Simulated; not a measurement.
# PdO, PBE +U: a self-consistent calculation at fixed positions

Program: an electronic-structure code (development build), plane waves with its own PAW datasets. The cell is a known structure type with other elements put in, at an estimated volume. It was generated, and needn't be a real material.

## Input

Lengths are in Å, energies in eV and positions fractional. Keys for the starting density, mixing and convergence are left out.

```yaml
crystal:
  lattice:
    - [0.0, 2.27613755, 2.27613755]
    - [2.27613755, 0.0, 2.27613755]
    - [2.27613755, 2.27613755, 0.0]
  atoms:
    - { symbol: Pd, position: [0.0, 0.0, 0.0], spin: 2.0 }
    - { symbol: O, position: [0.5, 0.5, 0.5] }
kpoints:
  mp_grid: { grid: [7, 7, 7], shift: [0.0, 0.0, 0.0] }
magnetization:
  spin_polarized: true
scf:
  occupations: { method: fermi_dirac }
hamiltonian:
  pseudopotentials: { kind: paw }
  xc: pbe
  hubbard:
    projectors: all-electron-ortho-atomic
    sites: [{ species: Pd, l: d, u_eff: 3.0 }]
basis:
  ecutwfc: 420
```

## Result

- Free energy: -7536.5136 eV per cell, -3768.2568 eV per atom (its zero depends on the PAW datasets)
- Energy extrapolated to zero smearing: -7536.4931 eV per cell
- Valence electrons: 24
- k-points at the start of the run: 20
- Spin: collinear, with every site's spin moment under 0.01 μB

Electrons near each atom are the smooth valence density's integral over a sphere (radii in Å: Pd 1.40, O 0.95). The spheres may overlap, only waves up to 11 Å⁻¹ are summed, and the values aren't ionic charges.

| Atom | Electrons |
|---|---|
| Pd 1 | 17.13 |
| O 2 | 5.49 |

Eigenvalues of the Hubbard occupation matrices (spin up; spin down):

- Pd 1 4d: 0.72 0.72 1.00 1.00 1.00; 0.72 0.72 1.00 1.00 1.00

Long-wave Fourier components of the smooth valence density, as the integral over the cell of the density times exp(-iG·r), in electrons:

| h k l | d, Å | Re | Im |
|---|---|---|---|
| 0 0 1 | 2.628 | 6.41 | 0.00 |
| 0 1 0 | 2.628 | 6.41 | 0.00 |
| 1 0 0 | 2.628 | 6.41 | 0.00 |
| 1 1 1 | 2.628 | 6.41 | 0.00 |
| 0 1 1 | 2.276 | 12.3 | 0.00 |
| 1 0 1 | 2.276 | 12.3 | 0.00 |
| 1 1 0 | 2.276 | 12.3 | 0.00 |
| 0 1 -1 | 1.609 | 7.08 | 0.00 |
| 1 0 -1 | 1.609 | 7.08 | 0.00 |
| 1 1 2 | 1.609 | 7.08 | 0.00 |
| 1 -1 0 | 1.609 | 7.08 | 0.00 |
| 1 2 1 | 1.609 | 7.08 | 0.00 |
| 2 1 1 | 1.609 | 7.08 | 0.00 |
| 0 1 2 | 1.373 | 1.88 | 0.00 |

This state isn't known to be the ground state.
